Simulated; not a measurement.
# Sb2NdNi2, PBE: a self-consistent calculation at fixed positions

Program: an electronic-structure code (development build), plane waves with its own PAW datasets. The cell is strained, with displaced atoms. It was generated, and needn't be a real material.

## Input

Lengths are in Å, energies in eV and positions fractional. Keys for the starting density, mixing and convergence are left out.

```yaml
crystal:
  lattice:
    - [0.010729, 4.393555, -0.030669]
    - [4.379708, 0.010729, 0.001543]
    - [2.19344, 2.237506, -5.05159]
  atoms:
    - { symbol: Sb, position: [0.39387, 0.391546, 0.233041] }
    - { symbol: Sb, position: [0.628542, 0.651493, 0.792586] }
    - { symbol: Nd, position: [0.89415, 0.021375, 0.059527] }
    - { symbol: Ni, position: [0.686637, 0.234035, 0.519638] }
    - { symbol: Ni, position: [0.244919, 0.723539, 0.498403] }
kpoints:
  mp_grid: { grid: [5, 5, 4], shift: [0.5, 0.5, 0.5] }
magnetization:
  spin_polarized: true
scf:
  occupations: { method: gaussian, width: 0.1175 }
hamiltonian:
  pseudopotentials: { kind: paw }
  xc: pbe
basis:
  ecutwfc: 420
```

## Result

- Free energy: -31978.4070 eV per cell, -6395.6814 eV per atom (its zero depends on the PAW datasets)
- Energy extrapolated to zero smearing: -31978.3912 eV per cell
- Valence electrons: 80
- k-points at the start of the run: 50
- Spin: collinear
- Total spin moment of the cell: about 3.3 μB

Electrons near each atom are the smooth valence density's integral over a sphere (radii in Å: Sb 1.40, Nd 1.40, Ni 1.38). The spheres may overlap, only waves up to 11 Å⁻¹ are summed, and the values aren't ionic charges. The spin moments are the program's own, from other spheres that don't overlap.

| Atom | Electrons | Spin moment, μB |
|---|---|---|
| Sb 1 | 13.78 | -0.01 |
| Sb 2 | 13.69 | -0.01 |
| Nd 3 | 11.66 | 3.19 |
| Ni 4 | 17.72 | -0.04 |
| Ni 5 | 17.70 | -0.04 |

Long-wave Fourier components of the smooth valence density, as its integral over the cell times exp(-iG·r), in electrons:

| h k l | d, Å | Re | Im |
|---|---|---|---|
| 0 0 1 | 5.037 | -18.2 | -2.33 |
| 1 0 1 | 4.048 | -5.18 | 5.81 |
| 0 1 0 | 4.018 | -6.96 | 0.66 |
| 0 1 1 | 4.015 | -7.14 | -0.18 |
| 1 0 0 | 4.006 | -14.6 | 5.46 |
| 1 1 1 | 3.109 | -2.44 | -12.0 |
| 1 -1 0 | 3.094 | -4.18 | 3.89 |
| 1 0 2 | 2.686 | 11.3 | -2.21 |
| 0 1 -1 | 2.666 | 13.9 | 0.65 |
| 0 1 2 | 2.664 | 4.89 | -6.12 |
| 1 1 2 | 2.657 | 35.5 | 2.82 |
| 1 0 -1 | 2.650 | 17.1 | 6.55 |
| 1 -1 1 | 2.649 | 32.0 | 2.91 |
| 1 1 0 | 2.635 | 28.7 | 11.3 |

This state isn't known to be the ground state. An open f shell has many self-consistent states, and a run often ends in a higher one.
